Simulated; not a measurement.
# Si6C6, a composed functional: a self-consistent calculation at fixed positions

Program: an electronic-structure code (development build), plane waves with its own PAW datasets. The cell is a slab in vacuum. It was generated, and needn't be a real material.

## Input

Lengths are in Å, energies in eV and positions fractional. Keys for the starting density, mixing and convergence are left out.

```yaml
crystal:
  lattice:
    - [14.612663, 0.0, 0.0]
    - [-0.035277, 2.958587, 0.0]
    - [0.0, 0.0, 15.124849]
  atoms:
    - { symbol: Si, position: [0.142575, 0.078938, 0.02936] }
    - { symbol: Si, position: [0.642157, 0.592339, 0.087865] }
    - { symbol: Si, position: [0.475428, 0.065148, 0.142687] }
    - { symbol: Si, position: [0.975705, 0.079293, 0.144925] }
    - { symbol: Si, position: [0.307459, 0.57395, 0.086675] }
    - { symbol: Si, position: [0.81015, 0.079261, 0.028497] }
    - { symbol: C, position: [0.347586, 0.083027, 0.141462] }
    - { symbol: C, position: [0.846564, 0.072539, 0.144067] }
    - { symbol: C, position: [0.016219, 0.082947, 0.027646] }
    - { symbol: C, position: [0.517511, 0.575211, 0.087846] }
    - { symbol: C, position: [0.18018, 0.586204, 0.084614] }
    - { symbol: C, position: [0.685015, 0.090823, 0.031018] }
kpoints:
  mp_grid: { grid: [2, 6, 1], shift: [0.0, 0.5, 0.0] }
magnetization:
  spin_polarized: false
scf:
  occupations: { method: fermi_dirac }
  lower_state_search: "off"
hamiltonian:
  pseudopotentials: { kind: paw }
  xc: { exchange: { slater: 0.25, rpw86: 0.75 }, correlation: lda }
basis:
  ecutwfc: 420
```

## Result

- Free energy: -5410.6200 eV per cell, -450.8850 eV per atom (its zero depends on the PAW datasets)
- Energy extrapolated to zero smearing: -5410.5416 eV per cell
- Valence electrons: 48
- k-points at the start of the run: 6
- Spin: not polarised

Electrons near each atom are the smooth valence density's integral over a sphere (radii in Å: Si 1.40, C 1.06). The spheres may overlap, only waves up to 11 Å⁻¹ are summed, and the values aren't ionic charges.

| Atom | Electrons |
|---|---|
| Si 1 | 4.42 |
| Si 2 | 4.32 |
| Si 3 | 4.32 |
| Si 4 | 3.59 |
| Si 5 | 4.37 |
| Si 6 | 3.76 |
| C 7 | 4.12 |
| C 8 | 3.64 |
| C 9 | 3.65 |
| C 10 | 4.13 |
| C 11 | 4.11 |
| C 12 | 4.09 |

Long-wave Fourier components of the smooth valence density, as its integral over the cell times exp(-iG·r), in electrons:

| h k l | d, Å | Re | Im |
|---|---|---|---|
| 0 0 1 | 15.125 | 37.9 | -22.9 |
| 1 0 0 | 14.612 | 0.18 | 0.11 |
| 1 0 1 | 10.509 | -0.36 | 2.39 |
| 1 0 -1 | 10.509 | 1.97 | -1.41 |
| 0 0 2 | 7.562 | 16.2 | -30.8 |
| 2 0 0 | 7.306 | -0.27 | -0.14 |
| 1 0 2 | 6.716 | 0.57 | 4.38 |
| 1 0 -2 | 6.716 | 4.22 | -1.37 |
| 2 0 1 | 6.579 | 2.58 | -3.84 |
| 2 0 -1 | 6.579 | -4.76 | -1.63 |
| 2 0 2 | 5.254 | 0.27 | -8.13 |
| 2 0 -2 | 5.254 | -4.94 | -6.94 |
| 0 0 3 | 5.042 | -1.35 | -22.8 |
| 3 0 0 | 4.870 | -0.08 | -0.12 |

This state isn't known to be the ground state.
